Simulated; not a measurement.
# Ag2Ni4S8, RPBE +U: a self-consistent calculation at fixed positions

Program: an electronic-structure code (development build), plane waves with its own PAW datasets. The cell is a slab in vacuum. It was generated, and needn't be a real material.

## Input

Lengths are in Å, energies in eV and positions fractional. Keys for the starting density, mixing and convergence are left out.

```yaml
crystal:
  lattice:
    - [7.127143, 0.0, 0.0]
    - [3.544113, -5.918406, 0.0]
    - [0.0, 0.0, 14.833501]
  atoms:
    - { symbol: Ag, position: [0.412406, 0.319098, 0.288652] }
    - { symbol: Ag, position: [0.05758, 0.01491, 0.194365] }
    - { symbol: Ni, position: [0.535686, 0.518862, 0.046402], spin: -2.0 }
    - { symbol: Ni, position: [0.729285, 0.698999, 0.22424], spin: 2.0 }
    - { symbol: Ni, position: [0.043898, 0.536387, 0.04471], spin: -2.0 }
    - { symbol: Ni, position: [0.534128, 0.042038, 0.041193], spin: 2.0 }
    - { symbol: S, position: [0.600625, 0.533079, 0.332639] }
    - { symbol: S, position: [0.086687, 0.987078, 0.348812] }
    - { symbol: S, position: [0.034687, 0.536664, 0.329243] }
    - { symbol: S, position: [0.871488, 0.377371, 0.133149] }
    - { symbol: S, position: [0.373372, 0.358476, 0.110086] }
    - { symbol: S, position: [0.872976, 0.827485, 0.134876] }
    - { symbol: S, position: [0.570015, 0.974539, 0.336734] }
    - { symbol: S, position: [0.436472, 0.826741, 0.128378] }
kpoints:
  mp_grid: { grid: [3, 3, 1], shift: [0.5, 0.0, 0.0] }
magnetization:
  spin_polarized: true
scf:
  occupations: { method: cold, width: 0.0977 }
hamiltonian:
  pseudopotentials: { kind: paw }
  xc: rpbe
  hubbard:
    projectors: all-electron-ortho-atomic
    sites: [{ species: Ni, l: d, u: 5.86, j: 0.79 }]
basis:
  ecutwfc: 420
```

## Result

- Free energy: -45807.8340 eV per cell, -3271.9881 eV per atom (its zero depends on the PAW datasets)
- Energy extrapolated to zero smearing: -45807.8344 eV per cell
- Valence electrons: 158
- k-points at the start of the run: 5
- Spin: collinear
- Total spin moment of the cell: about -1.2 μB

Electrons near each atom are the smooth valence density's integral over a sphere (radii in Å: Ag 1.40, Ni 1.38, S 1.32). The spheres may overlap, only waves up to 11 Å⁻¹ are summed, and the values aren't ionic charges. The spin moments are the program's own, from other spheres that don't overlap.

| Atom | Electrons | Spin moment, μB |
|---|---|---|
| Ag 1 | 18.24 | -0.01 |
| Ag 2 | 18.28 | -0.07 |
| Ni 3 | 17.40 | -1.34 |
| Ni 4 | 17.95 | 1.00 |
| Ni 5 | 17.40 | -1.35 |
| Ni 6 | 17.35 | 1.30 |
| S 7 | 5.00 | -0.04 |
| S 8 | 4.98 | -0.12 |
| S 9 | 5.05 | 0.04 |
| S 10 | 5.39 | -0.17 |
| S 11 | 5.56 | 0.00 |
| S 12 | 5.52 | -0.04 |
| S 13 | 5.24 | 0.00 |
| S 14 | 5.42 | -0.04 |

Long-wave Fourier components of the smooth valence density, as its integral over the cell times exp(-iG·r), in electrons:

| h k l | d, Å | Re | Im |
|---|---|---|---|
| 0 0 1 | 14.834 | 59.8 | -104 |
| 0 0 2 | 7.417 | -11.8 | -37.9 |
| 1 0 0 | 6.115 | -17.5 | 7.30 |
| 1 1 0 | 6.097 | -19.1 | 9.49 |
| 0 1 0 | 5.918 | -13.8 | 4.91 |
| 1 0 1 | 5.653 | -3.23 | 10.9 |
| 1 0 -1 | 5.653 | -14.4 | -0.11 |
| 1 1 1 | 5.639 | -8.81 | 12.2 |
| 1 1 -1 | 5.639 | -13.3 | -5.32 |
| 0 1 1 | 5.497 | -7.38 | 8.55 |
| 0 1 -1 | 5.497 | -15.0 | 3.05 |
| 0 0 3 | 4.944 | 25.8 | -14.7 |
| 1 0 2 | 4.718 | -4.68 | -8.66 |
| 1 0 -2 | 4.718 | -18.9 | 2.41 |

A later search on this cell and these settings reached a state 2.4 meV per atom lower, so the state above isn't the ground state.
